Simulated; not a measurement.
# Cu2Te2, PBE +U: a self-consistent calculation at fixed positions

Program: an electronic-structure code (development build), plane waves with its own PAW datasets. The cell is a known structure type with other elements put in, at an estimated volume. It was generated, and needn't be a real material.

## Input

Lengths are in Å, energies in eV and positions fractional. Keys for the starting density, mixing and convergence are left out.

```yaml
crystal:
  lattice:
    - [5.66713144, 2.83356572, 2.83356572]
    - [2.83356572, 5.66713144, 2.83356572]
    - [2.83356572, 2.83356572, 5.66713144]
  atoms:
    - { symbol: Cu, position: [0.0, 0.0, 0.0], spin: 1.0 }
    - { symbol: Cu, position: [0.5, 0.5, 0.5], spin: 1.0 }
    - { symbol: Te, position: [0.25, 0.25, 0.25] }
    - { symbol: Te, position: [0.75, 0.75, 0.75] }
kpoints:
  mp_grid: { grid: [5, 5, 5], shift: [0.5, 0.5, 0.5] }
magnetization:
  spin_polarized: true
scf:
  occupations: { method: fermi_dirac }
hamiltonian:
  pseudopotentials: { kind: paw }
  xc: pbe
  hubbard:
    projectors: all-electron-ortho-atomic
    sites: [{ species: Cu, l: d, u_eff: 3.57 }]
basis:
  ecutwfc: 420
```

## Result

- Free energy: -27209.3042 eV per cell, -6802.3260 eV per atom (its zero depends on the PAW datasets)
- Energy extrapolated to zero smearing: -27209.2631 eV per cell
- Valence electrons: 70
- k-points at the start of the run: 19
- Spin: collinear, with every site's spin moment under 0.01 μB

Electrons near each atom are the smooth valence density's integral over a sphere (radii in Å: Cu 1.40, Te 1.40). The spheres may overlap, only waves up to 11 Å⁻¹ are summed, and the values aren't ionic charges.

| Atom | Electrons |
|---|---|
| Cu 1 | 18.21 |
| Cu 2 | 18.21 |
| Te 3 | 14.01 |
| Te 4 | 14.01 |

Long-wave Fourier components of the smooth valence density, as the integral over the cell of the density times exp(-iG·r), in electrons:

| h k l | d, Å | Re | Im |
|---|---|---|---|
| 2 2 2 | 3.272 | 10.1 | 0.00 |
| 0 1 1 | 3.272 | 10.1 | 0.00 |
| 1 0 1 | 3.272 | 10.1 | 0.00 |
| 1 1 0 | 3.272 | 10.1 | 0.00 |
| 1 1 2 | 2.834 | 46.0 | 0.00 |
| 1 2 1 | 2.834 | 46.0 | 0.00 |
| 2 1 1 | 2.834 | 46.0 | 0.00 |
| 0 1 -1 | 2.004 | 34.9 | 0.00 |
| 1 0 -1 | 2.004 | 34.9 | 0.00 |
| 1 -1 0 | 2.004 | 34.9 | 0.00 |
| 2 3 3 | 2.004 | 34.9 | 0.00 |
| 3 2 3 | 2.004 | 34.9 | 0.00 |
| 3 3 2 | 2.004 | 34.9 | 0.00 |
| 1 3 2 | 1.709 | 10.4 | 0.00 |

This state isn't known to be the ground state.
